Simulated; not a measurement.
# F6ReK, PBE: a self-consistent calculation at fixed positions

Program: an electronic-structure code (development build), plane waves with its own PAW datasets. The cell is a known structure type with other elements put in, at an estimated volume. It was generated, and needn't be a real material.

## Input

Lengths are in Å, energies in eV and positions fractional. Keys for the starting density, mixing and convergence are left out.

```yaml
crystal:
  lattice:
    - [3.66548204, 2.11626716, 2.40476898]
    - [-3.66548204, 2.11626716, 2.40476898]
    - [0.0, -4.23253432, 2.40476898]
  atoms:
    - { symbol: F, position: [0.269, 0.269, 0.918] }
    - { symbol: F, position: [0.918, 0.269, 0.269] }
    - { symbol: F, position: [0.269, 0.918, 0.269] }
    - { symbol: F, position: [0.731, 0.731, 0.082] }
    - { symbol: F, position: [0.082, 0.731, 0.731] }
    - { symbol: F, position: [0.731, 0.082, 0.731] }
    - { symbol: Re, position: [0.0, 0.0, 0.0] }
    - { symbol: K, position: [0.5, 0.5, 0.5] }
kpoints:
  mp_grid: { grid: [4, 4, 4], shift: [0.0, 0.0, 0.0] }
magnetization:
  spin_polarized: false
scf:
  occupations: { method: fermi_dirac }
  lower_state_search: "off"
hamiltonian:
  pseudopotentials: { kind: paw }
  xc: pbe
basis:
  ecutwfc: 420
```

## Result

- Free energy: -17257.8161 eV per cell, -2157.2270 eV per atom (its zero depends on the PAW datasets)
- Energy extrapolated to zero smearing: -17257.6356 eV per cell
- Valence electrons: 66
- k-points at the start of the run: 13
- Spin: not polarised

Electrons near each atom are the smooth valence density's integral over a sphere (radii in Å: F 0.96, Re 1.40, K 1.40). The spheres may overlap, only waves up to 11 Å⁻¹ are summed, and the values aren't ionic charges.

| Atom | Electrons |
|---|---|
| F 1 | 6.77 |
| F 2 | 6.77 |
| F 3 | 6.77 |
| F 4 | 6.77 |
| F 5 | 6.77 |
| F 6 | 6.77 |
| Re 7 | 15.20 |
| K 8 | 7.83 |

Long-wave Fourier components of the smooth valence density, as the integral over the cell of the density times exp(-iG·r), in electrons:

| h k l | d, Å | Re | Im |
|---|---|---|---|
| 0 1 0 | 4.766 | 12.4 | 0.00 |
| 1 0 0 | 4.766 | 12.4 | 0.00 |
| 0 0 1 | 4.766 | 12.4 | 0.00 |
| 1 -1 0 | 3.666 | 13.2 | 0.00 |
| 1 0 -1 | 3.666 | 13.2 | 0.00 |
| 0 1 -1 | 3.666 | 13.2 | 0.00 |
| 0 1 1 | 3.136 | 11.4 | 0.00 |
| 1 0 1 | 3.136 | 11.4 | 0.00 |
| 1 1 0 | 3.136 | 11.4 | 0.00 |
| 1 1 -1 | 2.906 | 13.7 | 0.00 |
| 1 -1 1 | 2.906 | 13.7 | 0.00 |
| 1 -1 -1 | 2.906 | 13.7 | 0.00 |
| 1 1 1 | 2.405 | -25.1 | 0.00 |
| 0 2 0 | 2.383 | -3.38 | 0.00 |

This state isn't known to be the ground state.
